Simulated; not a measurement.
# Mg3Dy, PBE: a self-consistent calculation at fixed positions

Program: an electronic-structure code (development build), plane waves with its own PAW datasets. The cell is strained, with displaced atoms. It was generated, and needn't be a real material.

## Input

Lengths are in Å, energies in eV and positions fractional. Keys for the starting density, mixing and convergence are left out.

```yaml
crystal:
  lattice:
    - [0.0332, 3.429926, 3.562821]
    - [3.611404, -0.052299, 3.648319]
    - [3.616505, 3.520525, -0.057399]
  atoms:
    - { symbol: Mg, position: [0.455856, 0.505814, 0.49293] }
    - { symbol: Mg, position: [0.273996, 0.321093, 0.238083] }
    - { symbol: Mg, position: [0.738074, 0.698592, 0.809244] }
    - { symbol: Dy, position: [0.967358, 0.04187, 0.043416] }
kpoints:
  mp_grid: { grid: [5, 4, 4], shift: [0.0, 0.5, 0.0] }
magnetization:
  spin_polarized: true
scf:
  occupations: { method: fermi_dirac }
hamiltonian:
  pseudopotentials: { kind: paw }
  xc: pbe
basis:
  ecutwfc: 420
```

## Result

- Free energy: -16376.1403 eV per cell, -4094.0351 eV per atom (its zero depends on the PAW datasets)
- Energy extrapolated to zero smearing: -16376.0480 eV per cell
- Valence electrons: 50
- k-points at the start of the run: 40
- Spin: collinear
- Total spin moment of the cell: about 4.7 μB

Electrons near each atom are the smooth valence density's integral over a sphere (radii in Å: Mg 1.40, Dy 1.40). The spheres may overlap, only waves up to 11 Å⁻¹ are summed, and the values aren't ionic charges. The spin moments are the program's own, from other spheres that don't overlap.

| Atom | Electrons | Spin moment, μB |
|---|---|---|
| Mg 1 | 9.00 | -0.01 |
| Mg 2 | 9.09 | 0.00 |
| Mg 3 | 9.06 | 0.00 |
| Dy 4 | 17.91 | 4.60 |

Long-wave Fourier components of the smooth valence density, as its integral over the cell times exp(-iG·r), in electrons:

| h k l | d, Å | Re | Im |
|---|---|---|---|
| 0 0 1 | 4.189 | 10.2 | -5.03 |
| 0 1 0 | 4.180 | 0.48 | -3.32 |
| 1 1 1 | 4.099 | 10.8 | -8.30 |
| 1 0 0 | 4.048 | 5.14 | 0.93 |
| 1 1 0 | 3.632 | 8.18 | 2.37 |
| 0 1 1 | 3.597 | 4.97 | -3.98 |
| 1 0 1 | 3.499 | 6.21 | 4.29 |
| 0 1 -1 | 2.572 | 28.4 | 0.49 |
| 1 2 1 | 2.566 | 25.4 | -7.75 |
| 1 0 -1 | 2.546 | 28.4 | 7.95 |
| 1 1 2 | 2.522 | 27.2 | -9.17 |
| 1 -1 0 | 2.494 | 28.3 | 7.16 |
| 2 1 1 | 2.471 | 27.6 | -1.27 |
| 1 2 0 | 2.208 | 12.5 | -5.81 |

This state isn't known to be the ground state. An open f shell has many self-consistent states, and a run often ends in a higher one.
